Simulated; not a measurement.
# Nd3GaN, PBE: a self-consistent calculation at fixed positions

Program: an electronic-structure code (development build), plane waves with its own PAW datasets. The cell is disordered. It was generated, and needn't be a real material.

## Input

Lengths are in Å, energies in eV and positions fractional. Keys for the starting density, mixing and convergence are left out.

```yaml
crystal:
  lattice:
    - [4.747281, -0.160937, 0.069599]
    - [2.016612, 5.80577, 0.272244]
    - [-0.114096, 0.510754, 5.029983]
  atoms:
    - { symbol: Nd, position: [0.727165, 0.897274, 0.171904] }
    - { symbol: Nd, position: [0.435023, 0.607128, 0.658399] }
    - { symbol: Nd, position: [0.0568, 0.321588, 0.069309] }
    - { symbol: Ga, position: [0.953419, 0.045421, 0.655597] }
    - { symbol: "N", position: [0.496642, 0.483111, 0.179422] }
kpoints:
  mp_grid: { grid: [4, 3, 4], shift: [0.0, 0.5, 0.0] }
magnetization:
  spin_polarized: false
scf:
  occupations: { method: fermi_dirac }
  lower_state_search: "off"
hamiltonian:
  pseudopotentials: { kind: paw }
  xc: pbe
basis:
  ecutwfc: 420
```

## Result

- Free energy: -26156.3772 eV per cell, -5231.2754 eV per atom (its zero depends on the PAW datasets)
- Energy extrapolated to zero smearing: -26155.5025 eV per cell
- Valence electrons: 60
- k-points at the start of the run: 26
- Spin: not polarised

Electrons near each atom are the smooth valence density's integral over a sphere (radii in Å: Nd 1.40, Ga 1.40, N 1.02). The spheres may overlap, only waves up to 11 Å⁻¹ are summed, and the values aren't ionic charges.

| Atom | Electrons |
|---|---|
| Nd 1 | 11.55 |
| Nd 2 | 11.50 |
| Nd 3 | 11.56 |
| Ga 4 | 11.98 |
| N 5 | 4.54 |

Long-wave Fourier components of the smooth valence density, as its integral over the cell times exp(-iG·r), in electrons:

| h k l | d, Å | Re | Im |
|---|---|---|---|
| 0 1 0 | 5.817 | 2.01 | -0.19 |
| 0 0 1 | 5.006 | 4.16 | 0.59 |
| 1 0 0 | 4.531 | 5.01 | 5.41 |
| 1 1 0 | 4.246 | 10.7 | -1.70 |
| 0 1 1 | 4.092 | -5.08 | -4.67 |
| 0 1 -1 | 3.553 | -2.75 | -7.65 |
| 1 0 -1 | 3.452 | -2.68 | -2.12 |
| 1 1 1 | 3.327 | -10.5 | 16.4 |
| 1 0 1 | 3.273 | 7.88 | 4.48 |
| 1 1 -1 | 3.156 | -18.2 | -17.5 |
| 1 -1 0 | 3.146 | 17.4 | 23.8 |
| 0 2 0 | 2.908 | 10.1 | 0.75 |
| 1 2 0 | 2.871 | -6.41 | 8.51 |
| 1 -1 -1 | 2.811 | -1.98 | -0.80 |

This state isn't known to be the ground state.
